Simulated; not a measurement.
# Be4Cl4H4Hg4, a composed functional: a self-consistent calculation at fixed positions

Program: an electronic-structure code (development build), plane waves with its own PAW datasets. The cell is a known structure type with other elements put in, at an estimated volume. It was generated, and needn't be a real material.

## Input

Lengths are in Å, energies in eV and positions fractional. Keys for the starting density, mixing and convergence are left out.

```yaml
crystal:
  lattice:
    - [5.42448, 0.0, 0.0]
    - [0.0, 6.470465, 0.0]
    - [0.0, 0.0, 7.494591]
  atoms:
    - { symbol: Be, position: [0.5348, 0.0965, 0.1222] }
    - { symbol: Be, position: [0.9652, 0.9035, 0.6222] }
    - { symbol: Be, position: [0.0348, 0.4035, 0.8778] }
    - { symbol: Be, position: [0.4652, 0.5965, 0.3778] }
    - { symbol: Cl, position: [0.4099, 0.1076, 0.6233] }
    - { symbol: Cl, position: [0.0901, 0.8924, 0.1233] }
    - { symbol: Cl, position: [0.9099, 0.3924, 0.3767] }
    - { symbol: Cl, position: [0.5901, 0.6076, 0.8767] }
    - { symbol: H, position: [0.3565, 0.0076, 0.1305] }
    - { symbol: H, position: [0.1435, 0.9924, 0.6305] }
    - { symbol: H, position: [0.8565, 0.4924, 0.8695] }
    - { symbol: H, position: [0.6435, 0.5076, 0.3695] }
    - { symbol: Hg, position: [0.2459, 0.5066, 0.6159] }
    - { symbol: Hg, position: [0.2541, 0.4934, 0.1159] }
    - { symbol: Hg, position: [0.7459, 0.9934, 0.3841] }
    - { symbol: Hg, position: [0.7541, 0.0066, 0.8841] }
kpoints:
  mp_grid: { grid: [4, 3, 3], shift: [0.5, 0.0, 0.5] }
magnetization:
  spin_polarized: false
scf:
  occupations: { method: methfessel_paxton, width: 0.1999 }
  lower_state_search: "off"
hamiltonian:
  pseudopotentials: { kind: paw }
  xc: { exchange: { slater: 0.57, pbe: 0.43 }, correlation: pbe }
basis:
  ecutwfc: 420
```

## Result

- Free energy: -58971.9060 eV per cell, -3685.7441 eV per atom (its zero depends on the PAW datasets)
- Energy extrapolated to zero smearing: -58971.9045 eV per cell
- Valence electrons: 120
- k-points at the start of the run: 8
- Spin: not polarised

Electrons near each atom are the smooth valence density's integral over a sphere (radii in Å: Be 1.31, Cl 1.28, H 0.66, Hg 1.40). The spheres may overlap, only waves up to 11 Å⁻¹ are summed, and the values aren't ionic charges.

| Atom | Electrons |
|---|---|
| Be 1 | 2.26 |
| Be 2 | 2.26 |
| Be 3 | 2.26 |
| Be 4 | 2.26 |
| Cl 5 | 6.20 |
| Cl 6 | 6.20 |
| Cl 7 | 6.20 |
| Cl 8 | 6.20 |
| H 9 | 0.79 |
| H 10 | 0.79 |
| H 11 | 0.79 |
| H 12 | 0.79 |
| Hg 13 | 18.69 |
| Hg 14 | 18.69 |
| Hg 15 | 18.69 |
| Hg 16 | 18.69 |

Long-wave Fourier components of the smooth valence density, as its integral over the cell times exp(-iG·r), in electrons:

| h k l | d, Å | Re | Im |
|---|---|---|---|
| 0 1 1 | 4.898 | 0.00 | 5.48 |
| 0 1 -1 | 4.898 | 0.00 | 5.48 |
| 1 0 1 | 4.394 | 0.00 | -6.46 |
| 1 0 -1 | 4.394 | 0.00 | 6.46 |
| 1 1 0 | 4.157 | 0.00 | 51.5 |
| 1 -1 0 | 4.157 | 0.00 | 51.5 |
| 0 0 2 | 3.747 | 7.00 | 0.00 |
| 1 1 1 | 3.635 | 6.01 | -2.45 |
| 1 1 -1 | 3.635 | 6.01 | 2.45 |
| 1 -1 1 | 3.635 | 6.01 | 2.45 |
| 1 -1 -1 | 3.635 | 6.01 | -2.45 |
| 0 1 2 | 3.243 | 0.00 | 35.8 |
| 0 1 -2 | 3.243 | 0.00 | -35.8 |
| 0 2 0 | 3.235 | 60.2 | 0.00 |

This state isn't known to be the ground state.
